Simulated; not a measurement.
# Pt2Hf2, PBE0 with spin-orbit coupling: a self-consistent calculation at fixed positions

Program: an electronic-structure code (development build), plane waves with its own PAW datasets. The cell is a known structure type with other elements put in, at an estimated volume. It was generated, and needn't be a real material.

## Input

Lengths are in Å, energies in eV and positions fractional. Keys for the starting density, mixing and convergence are left out.

```yaml
crystal:
  lattice:
    - [1.900083, 3.291036, 0.0]
    - [-1.900083, 3.291036, 0.0]
    - [0.0, 0.0, 5.03499]
  atoms:
    - { symbol: Pt, position: [0.0, 0.0, 0.0] }
    - { symbol: Pt, position: [0.0, 0.0, 0.5] }
    - { symbol: Hf, position: [0.33333, 0.33334, 0.25] }
    - { symbol: Hf, position: [0.66666, 0.66667, 0.75] }
kpoints:
  mp_grid: { grid: [3, 3, 2], shift: [0, 0, 0] }
magnetization:
  noncollinear: true
  spin_orbit: true
scf:
  occupations: { method: fermi_dirac }
hamiltonian:
  pseudopotentials: { kind: paw_fr }
  xc: pbe0
basis:
  ecutwfc: 420
```

## Result

The hybrid ran on the mesh above. Its free energy and density were then corrected to a 6×6×4 mesh, by adding the change that a PBE run showed between the two meshes.

- Free energy: -56511.3141 eV per cell, -14127.8285 eV per atom (its zero depends on the PAW datasets)
- Valence electrons: 88
- k-points at the start of the run: 6
- Spin: spinor wavefunctions, with every site's spin moment under 0.01 μB

Electrons near each atom are the smooth valence density's integral over a sphere (radii in Å: Pt 1.40, Hf 1.40). The spheres may overlap, only waves up to 11 Å⁻¹ are summed, and the values aren't ionic charges.

| Atom | Electrons |
|---|---|
| Pt 1 | 17.97 |
| Pt 2 | 17.97 |
| Hf 3 | 24.63 |
| Hf 4 | 24.63 |

Long-wave Fourier components of the smooth valence density, as its integral over the cell times exp(-iG·r), in electrons:

| h k l | d, Å | Re | Im |
|---|---|---|---|
| 1 1 0 | 3.291 | 5.06 | 0.00 |
| 0 1 0 | 3.291 | 5.06 | 0.00 |
| 1 0 0 | 3.291 | 5.06 | 0.00 |
| 1 1 1 | 2.755 | 28.4 | 0.00 |
| 1 1 -1 | 2.755 | -28.4 | 0.00 |
| 0 1 1 | 2.755 | -28.4 | 0.00 |
| 0 1 -1 | 2.755 | 28.4 | 0.00 |
| 1 0 1 | 2.755 | -28.4 | 0.00 |
| 1 0 -1 | 2.755 | 28.4 | 0.00 |
| 0 0 2 | 2.518 | -12.5 | 0.00 |
| 1 1 2 | 2.000 | 24.8 | 0.00 |
| 1 1 -2 | 2.000 | 24.8 | 0.00 |
| 0 1 2 | 2.000 | 24.8 | 0.00 |
| 0 1 -2 | 2.000 | 24.8 | 0.00 |

This state isn't known to be the ground state.
